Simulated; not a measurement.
# O3PrCr, r2SCAN: a self-consistent calculation at fixed positions

Program: an electronic-structure code (development build), plane waves with its own PAW datasets. The cell is strained, with displaced atoms. It was generated, and needn't be a real material.

## Input

Lengths are in Å, energies in eV and positions fractional. Keys for the starting density, mixing and convergence are left out.

```yaml
crystal:
  lattice:
    - [3.748911, 0.10984, -0.091232]
    - [0.10984, 3.955182, 0.110423]
    - [-0.091232, 0.110423, 3.673779]
  atoms:
    - { symbol: O, position: [0.493967, 0.511137, 0.022031] }
    - { symbol: O, position: [0.001594, 0.474707, 0.510619] }
    - { symbol: O, position: [0.514728, 0.992129, 0.520985] }
    - { symbol: Pr, position: [0.0094, 0.949967, 0.98278] }
    - { symbol: Cr, position: [0.463581, 0.490934, 0.48089] }
kpoints:
  mp_grid: { grid: [5, 5, 5], shift: [0.0, 0.5, 0.0] }
magnetization:
  spin_polarized: false
scf:
  occupations: { method: fermi_dirac }
  lower_state_search: standard
hamiltonian:
  pseudopotentials: { kind: paw }
  xc: r2scan
basis:
  ecutwfc: 500
```

## Result

- Free energy: -12040.8914 eV per cell, -2408.1783 eV per atom (its zero depends on the PAW datasets)
- Energy extrapolated to zero smearing: -12040.7216 eV per cell
- Valence electrons: 45
- k-points at the start of the run: 63
- Spin: not polarised

Electrons near each atom are the smooth valence density's integral over a sphere (radii in Å: O 0.95, Pr 1.40, Cr 1.40). The spheres may overlap, only waves up to 11 Å⁻¹ are summed, and the values aren't ionic charges.

| Atom | Electrons |
|---|---|
| O 1 | 5.88 |
| O 2 | 5.83 |
| O 3 | 5.77 |
| Pr 4 | 10.40 |
| Cr 5 | 15.38 |

Long-wave Fourier components of the smooth valence density, as its integral over the cell times exp(-iG·r), in electrons:

| h k l | d, Å | Re | Im |
|---|---|---|---|
| 0 1 0 | 3.945 | -8.51 | 1.61 |
| 1 0 0 | 3.741 | -8.01 | -2.62 |
| 0 0 1 | 3.666 | -8.28 | -0.17 |
| 1 1 0 | 2.798 | 9.19 | 3.23 |
| 0 1 1 | 2.769 | 9.06 | 5.28 |
| 1 0 -1 | 2.688 | 9.17 | -0.67 |
| 1 -1 0 | 2.638 | 8.57 | 1.51 |
| 0 1 -1 | 2.608 | 8.69 | 0.28 |
| 1 0 1 | 2.553 | 8.01 | 2.88 |
| 1 1 1 | 2.229 | 6.70 | -2.73 |
| 1 -1 -1 | 2.223 | 5.88 | -1.44 |
| 1 1 -1 | 2.220 | 6.29 | 0.70 |
| 1 -1 1 | 2.067 | 5.43 | -4.42 |
| 0 2 0 | 1.972 | 17.1 | 2.91 |

This state isn't known to be the ground state.
